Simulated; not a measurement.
# YbF3, r2SCANh: a self-consistent calculation at fixed positions

Program: an electronic-structure code (development build), plane waves with its own PAW datasets. The cell is a known structure type with other elements put in, at an estimated volume. It was generated, and needn't be a real material.

## Input

Lengths are in Å, energies in eV and positions fractional. Keys for the starting density, mixing and convergence are left out.

```yaml
crystal:
  lattice:
    - [3.725153, 0.0, 0.0]
    - [0.0, 3.725153, 0.0]
    - [0.0, 0.0, 3.725153]
  atoms:
    - { symbol: Yb, position: [0.0, 0.0, 0.0] }
    - { symbol: F, position: [0.0, 0.5, 0.5] }
    - { symbol: F, position: [0.5, 0.0, 0.5] }
    - { symbol: F, position: [0.5, 0.5, 0.0] }
kpoints:
  mp_grid: { grid: [3, 3, 3], shift: [0, 0, 0] }
magnetization:
  spin_polarized: false
scf:
  occupations: { method: fermi_dirac }
hamiltonian:
  pseudopotentials: { kind: paw }
  xc: r2scanh
basis:
  ecutwfc: 500
```

## Result

The hybrid ran on the mesh above. Its free energy and density were then corrected to a 5×5×5 mesh, by adding the change that an r2SCAN run showed between the two meshes.

- Free energy: -16236.3818 eV per cell, -4059.0955 eV per atom (its zero depends on the PAW datasets)
- Valence electrons: 45
- Spin: not polarised

Electrons near each atom are the smooth valence density's integral over a sphere (radii in Å: Yb 1.40, F 0.96). The spheres may overlap, only waves up to 11 Å⁻¹ are summed, and the values aren't ionic charges.

| Atom | Electrons |
|---|---|
| Yb 1 | 21.51 |
| F 2 | 6.68 |
| F 3 | 6.69 |
| F 4 | 6.68 |

Long-wave Fourier components of the smooth valence density, as the integral over the cell of the density times exp(-iG·r), in electrons:

| h k l | d, Å | Re | Im |
|---|---|---|---|
| 0 0 1 | 3.725 | 11.9 | 0.00 |
| 0 1 0 | 3.725 | 11.9 | 0.00 |
| 1 0 0 | 3.725 | 11.9 | 0.00 |
| 0 1 1 | 2.634 | 9.95 | 0.00 |
| 0 1 -1 | 2.634 | 9.95 | 0.00 |
| 1 0 1 | 2.634 | 9.96 | 0.00 |
| 1 0 -1 | 2.634 | 9.96 | 0.00 |
| 1 1 0 | 2.634 | 9.95 | 0.00 |
| 1 -1 0 | 2.634 | 9.95 | 0.00 |
| 1 1 1 | 2.151 | 25.7 | 0.00 |
| 1 1 -1 | 2.151 | 25.7 | 0.00 |
| 1 -1 1 | 2.151 | 25.7 | 0.00 |
| 1 -1 -1 | 2.151 | 25.7 | 0.00 |
| 0 0 2 | 1.863 | 21.9 | 0.00 |

This state isn't known to be the ground state.
